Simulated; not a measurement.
# YBaFe2O5, a composed functional: a self-consistent calculation at fixed positions

Program: an electronic-structure code (development build), plane waves with its own PAW datasets. The cell is a slab in vacuum. It was generated, and needn't be a real material.

## Input

Lengths are in Å, energies in eV and positions fractional. Keys for the starting density, mixing and convergence are left out.

```yaml
crystal:
  lattice:
    - [3.939824, 0.0, 0.0]
    - [-0.022015, 4.020649, 0.0]
    - [0.0, 0.0, 22.92623502]
  atoms:
    - { symbol: "Y", position: [0.996037, 0.016694, 0.54634789] }
    - { symbol: Ba, position: [0.998002, 0.006141, 0.37075429] }
    - { symbol: Fe, position: [0.505976, 0.489706, 0.46388584] }
    - { symbol: Fe, position: [0.492895, 0.505241, 0.62924571] }
    - { symbol: O, position: [0.489725, 0.509312, 0.3711665] }
    - { symbol: O, position: [0.984863, 0.504813, 0.47979187] }
    - { symbol: O, position: [0.984258, 0.507773, 0.61196804] }
    - { symbol: O, position: [0.495943, 0.006283, 0.47914392] }
    - { symbol: O, position: [0.491694, 0.004327, 0.61243168] }
kpoints:
  mp_grid: { grid: [5, 5, 1], shift: [0.5, 0.5, 0.0] }
magnetization:
  spin_polarized: false
scf:
  occupations: { method: fermi_dirac }
  lower_state_search: "off"
hamiltonian:
  pseudopotentials: { kind: paw }
  xc: { exchange: rpw86, correlation: pbe }
efield:
  axis: 3
  dipole_correction: true
  amplitude: -0.276
basis:
  ecutwfc: 420
```

## Result

- Free energy: -21773.9744 eV per cell, -2419.3305 eV per atom (its zero depends on the PAW datasets)
- Energy extrapolated to zero smearing: -21773.7435 eV per cell
- Valence electrons: 83
- k-points at the start of the run: 13
- Spin: not polarised

Electrons near each atom are the smooth valence density's integral over a sphere (radii in Å: Y 1.40, Ba 1.40, Fe 1.40, O 0.95). The spheres may overlap, only waves up to 11 Å⁻¹ are summed, and the values aren't ionic charges.

| Atom | Electrons |
|---|---|
| Y 1 | 8.70 |
| Ba 2 | 7.33 |
| Fe 3 | 15.85 |
| Fe 4 | 15.54 |
| O 5 | 5.54 |
| O 6 | 5.64 |
| O 7 | 5.60 |
| O 8 | 5.63 |
| O 9 | 5.59 |

Long-wave Fourier components of the smooth valence density, as the integral over the cell of the density times exp(-iG·r), in electrons:

| h k l | d, Å | Re | Im |
|---|---|---|---|
| 0 0 1 | 22.926 | -68.6 | 5.93 |
| 0 0 2 | 11.463 | 34.3 | -7.92 |
| 0 0 3 | 7.642 | -0.32 | 3.77 |
| 0 0 4 | 5.732 | -15.8 | 5.75 |
| 0 0 5 | 4.585 | 10.1 | -16.9 |
| 0 1 0 | 4.021 | -19.1 | -0.96 |
| 0 1 1 | 3.960 | 14.7 | -3.19 |
| 0 1 -1 | 3.960 | 15.3 | 5.36 |
| 1 0 0 | 3.940 | -19.1 | 0.40 |
| 1 0 1 | 3.883 | 15.1 | -4.78 |
| 1 0 -1 | 3.883 | 14.8 | 3.62 |
| 0 0 6 | 3.821 | 7.70 | 24.5 |
| 0 1 2 | 3.794 | -4.83 | 1.77 |
| 0 1 -2 | 3.794 | -5.64 | -4.49 |

This state isn't known to be the ground state. Spin polarisation was switched off, and a magnetic state may lie much lower.
